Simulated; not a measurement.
# GeAg2S4Sr, PBE: a self-consistent calculation at fixed positions

Program: an electronic-structure code (development build), plane waves with its own PAW datasets. The cell is a known structure type with other elements put in, at an estimated volume. It was generated, and needn't be a real material.

## Input

Lengths are in Å, energies in eV and positions fractional. Keys for the starting density, mixing and convergence are left out.

```yaml
crystal:
  lattice:
    - [-3.344884, 3.344884, 3.927349]
    - [3.344884, -3.344884, 3.927349]
    - [3.344884, 3.344884, -3.927349]
  atoms:
    - { symbol: Ge, position: [0.5, 0.5, 0.0] }
    - { symbol: Ag, position: [0.75, 0.25, 0.5] }
    - { symbol: Ag, position: [0.25, 0.75, 0.5] }
    - { symbol: S, position: [0.5323, 0.5323, 0.3766] }
    - { symbol: S, position: [0.4677, 0.8443, 0.0] }
    - { symbol: S, position: [0.1557, 0.1557, 0.6234] }
    - { symbol: S, position: [0.8443, 0.4677, 0.0] }
    - { symbol: Sr, position: [0.0, 0.0, 0.0] }
kpoints:
  mp_grid: { grid: [4, 4, 4], shift: [0.0, 0.0, 0.0] }
magnetization:
  spin_polarized: false
scf:
  occupations: { method: fermi_dirac }
  lower_state_search: "off"
hamiltonian:
  pseudopotentials: { kind: paw }
  xc: pbe
basis:
  ecutwfc: 420
```

## Result

- Free energy: -26634.2348 eV per cell, -3329.2794 eV per atom (its zero depends on the PAW datasets)
- Energy extrapolated to zero smearing: -26634.2343 eV per cell
- Valence electrons: 86
- k-points at the start of the run: 13
- Spin: not polarised

Electrons near each atom are the smooth valence density's integral over a sphere (radii in Å: Ge 1.40, Ag 1.40, S 1.32, Sr 1.40). The spheres may overlap, only waves up to 11 Å⁻¹ are summed, and the values aren't ionic charges.

| Atom | Electrons |
|---|---|
| Ge 1 | 13.66 |
| Ag 2 | 18.08 |
| Ag 3 | 18.08 |
| S 4 | 5.47 |
| S 5 | 5.47 |
| S 6 | 5.47 |
| S 7 | 5.47 |
| Sr 8 | 7.94 |

Long-wave Fourier components of the smooth valence density, as its integral over the cell times exp(-iG·r), in electrons:

| h k l | d, Å | Re | Im |
|---|---|---|---|
| 0 1 0 | 5.093 | -8.60 | 0.00 |
| 0 1 -1 | 5.093 | -8.60 | 0.00 |
| 1 0 0 | 5.093 | -8.60 | 0.00 |
| 1 0 -1 | 5.093 | -8.60 | 0.00 |
| 1 -1 0 | 4.730 | -10.9 | 0.00 |
| 0 0 1 | 4.730 | -10.9 | 0.00 |
| 1 1 -1 | 3.927 | -18.3 | 0.00 |
| 1 -1 -1 | 3.345 | 33.6 | 0.00 |
| 1 -1 1 | 3.345 | 33.6 | 0.00 |
| 0 2 -1 | 3.022 | 39.0 | 8.51 |
| 1 1 0 | 3.022 | 39.0 | -8.51 |
| 1 1 -2 | 3.022 | 39.0 | -8.51 |
| 2 0 -1 | 3.022 | 39.0 | 8.51 |
| 1 -2 0 | 2.796 | -3.58 | 5.11 |

This state isn't known to be the ground state.
